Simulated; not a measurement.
# MnO3Pb, r2SCAN +U: a self-consistent calculation at fixed positions

Program: an electronic-structure code (development build), plane waves with its own PAW datasets. The cell is a known structure type with other elements put in, at an estimated volume. It was generated, and needn't be a real material.

## Input

Lengths are in Å, energies in eV and positions fractional. Keys for the starting density, mixing and convergence are left out.

```yaml
crystal:
  lattice:
    - [3.76294414, 0.0, 0.0]
    - [0.0, 3.76294414, 0.0]
    - [0.0, 0.0, 3.76294414]
  atoms:
    - { symbol: Mn, position: [0.0, 0.0, 0.0], spin: 3.0 }
    - { symbol: O, position: [0.5, 0.0, 0.0] }
    - { symbol: O, position: [0.0, 0.5, 0.0] }
    - { symbol: O, position: [0.0, 0.0, 0.5] }
    - { symbol: Pb, position: [0.5, 0.5, 0.5] }
kpoints:
  mp_grid: { grid: [5, 5, 5], shift: [0.0, 0.0, 0.0] }
magnetization:
  spin_polarized: true
scf:
  occupations: { method: fermi_dirac, width: 0.0749 }
hamiltonian:
  pseudopotentials: { kind: paw }
  xc: r2scan
  hubbard:
    projectors: all-electron-ortho-atomic
    sites: [{ species: Mn, l: d, u_eff: 2.21 }]
basis:
  ecutwfc: 500
```

## Result

- Free energy: -17529.3321 eV per cell, -3505.8664 eV per atom (its zero depends on the PAW datasets)
- Energy extrapolated to zero smearing: -17529.3203 eV per cell
- Valence electrons: 47
- k-points at the start of the run: 10
- Spin: collinear
- Total spin moment of the cell: about 3.0 μB

Electrons near each atom are the smooth valence density's integral over a sphere (radii in Å: Mn 1.40, O 0.95, Pb 1.40). The spheres may overlap, only waves up to 11 Å⁻¹ are summed, and the values aren't ionic charges. The spin moments are the program's own, from other spheres that don't overlap.

| Atom | Electrons | Spin moment, μB |
|---|---|---|
| Mn 1 | 15.98 | 2.80 |
| O 2 | 5.77 | -0.06 |
| O 3 | 5.77 | -0.06 |
| O 4 | 5.77 | -0.06 |
| Pb 5 | 11.85 | -0.04 |

Eigenvalues of the Hubbard occupation matrices (spin up; spin down):

- Mn 1 3d: 0.55 0.55 0.99 0.99 0.99; 0.13 0.13 0.13 0.27 0.27

Long-wave Fourier components of the smooth valence density, as its integral over the cell times exp(-iG·r), in electrons:

| h k l | d, Å | Re | Im |
|---|---|---|---|
| 0 0 1 | 3.763 | 7.38 | 0.00 |
| 0 1 0 | 3.763 | 7.38 | 0.00 |
| 1 0 0 | 3.763 | 7.38 | 0.00 |
| 0 1 1 | 2.661 | 11.8 | 0.00 |
| 0 1 -1 | 2.661 | 11.8 | 0.00 |
| 1 0 1 | 2.661 | 11.8 | 0.00 |
| 1 0 -1 | 2.661 | 11.8 | 0.00 |
| 1 1 0 | 2.661 | 11.8 | 0.00 |
| 1 -1 0 | 2.661 | 11.8 | 0.00 |
| 1 1 1 | 2.172 | -7.10 | 0.00 |
| 1 1 -1 | 2.172 | -7.10 | 0.00 |
| 1 -1 1 | 2.172 | -7.10 | 0.00 |
| 1 -1 -1 | 2.172 | -7.10 | 0.00 |
| 0 0 2 | 1.881 | 19.2 | 0.00 |

This state isn't known to be the ground state.
